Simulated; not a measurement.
# In5IrLa, PBE with spin-orbit coupling: a self-consistent calculation at fixed positions

Program: an electronic-structure code (development build), plane waves with its own PAW datasets. The cell is a known structure type with other elements put in, at an estimated volume. It was generated, and needn't be a real material.

## Input

Lengths are in Å, energies in eV and positions fractional. Keys for the starting density, mixing and convergence are left out.

```yaml
crystal:
  lattice:
    - [4.758758, 0.0, 0.0]
    - [0.0, 4.758758, 0.0]
    - [0.0, 0.0, 7.625077]
  atoms:
    - { symbol: In, position: [0.5, 0.5, 0.0] }
    - { symbol: Ir, position: [0.0, 0.0, 0.5], spin: 1, spin_axis: [0.0, 0.0, 1.0] }
    - { symbol: In, position: [0.5, 0.0, 0.29974] }
    - { symbol: In, position: [0.0, 0.5, 0.29974] }
    - { symbol: In, position: [0.5, 0.0, 0.70026] }
    - { symbol: In, position: [0.0, 0.5, 0.70026] }
    - { symbol: La, position: [0.0, 0.0, 0.0] }
kpoints:
  mp_grid: { grid: [4, 4, 3], shift: [0.5, 0.5, 0.0] }
magnetization:
  noncollinear: true
  spin_orbit: true
scf:
  occupations: { method: fermi_dirac }
hamiltonian:
  pseudopotentials: { kind: paw_fr }
  xc: pbe
basis:
  ecutwfc: 420
```

## Result

- Free energy: -46224.3517 eV per cell, -6603.4788 eV per atom (its zero depends on the PAW datasets)
- Energy extrapolated to zero smearing: -46224.3141 eV per cell
- Valence electrons: 93
- k-points at the start of the run: 6
- Spin: spinor wavefunctions, with every site's spin moment under 0.01 μB

Electrons near each atom are the smooth valence density's integral over a sphere (radii in Å: In 1.40, Ir 1.40, La 1.40). The spheres may overlap, only waves up to 11 Å⁻¹ are summed, and the values aren't ionic charges.

| Atom | Electrons |
|---|---|
| In 1 | 11.47 |
| Ir 2 | 15.87 |
| In 3 | 11.49 |
| In 4 | 11.49 |
| In 5 | 11.49 |
| In 6 | 11.49 |
| La 7 | 8.29 |

Long-wave Fourier components of the smooth valence density, as its integral over the cell times exp(-iG·r), in electrons:

| h k l | d, Å | Re | Im |
|---|---|---|---|
| 0 0 1 | 7.625 | -9.11 | 0.00 |
| 0 1 0 | 4.759 | 10.6 | 0.00 |
| 1 0 0 | 4.759 | 10.6 | 0.00 |
| 0 1 1 | 4.037 | -16.0 | 0.00 |
| 0 1 -1 | 4.037 | -16.0 | 0.00 |
| 1 0 1 | 4.037 | -16.0 | 0.00 |
| 1 0 -1 | 4.037 | -16.0 | 0.00 |
| 0 0 2 | 3.812 | -2.41 | 0.00 |
| 1 1 0 | 3.365 | -9.15 | 0.00 |
| 1 -1 0 | 3.365 | -9.15 | 0.00 |
| 1 1 1 | 3.079 | 11.1 | 0.00 |
| 1 1 -1 | 3.079 | 11.1 | 0.00 |
| 1 -1 1 | 3.079 | 11.1 | 0.00 |
| 1 -1 -1 | 3.079 | 11.1 | 0.00 |

This state isn't known to be the ground state.
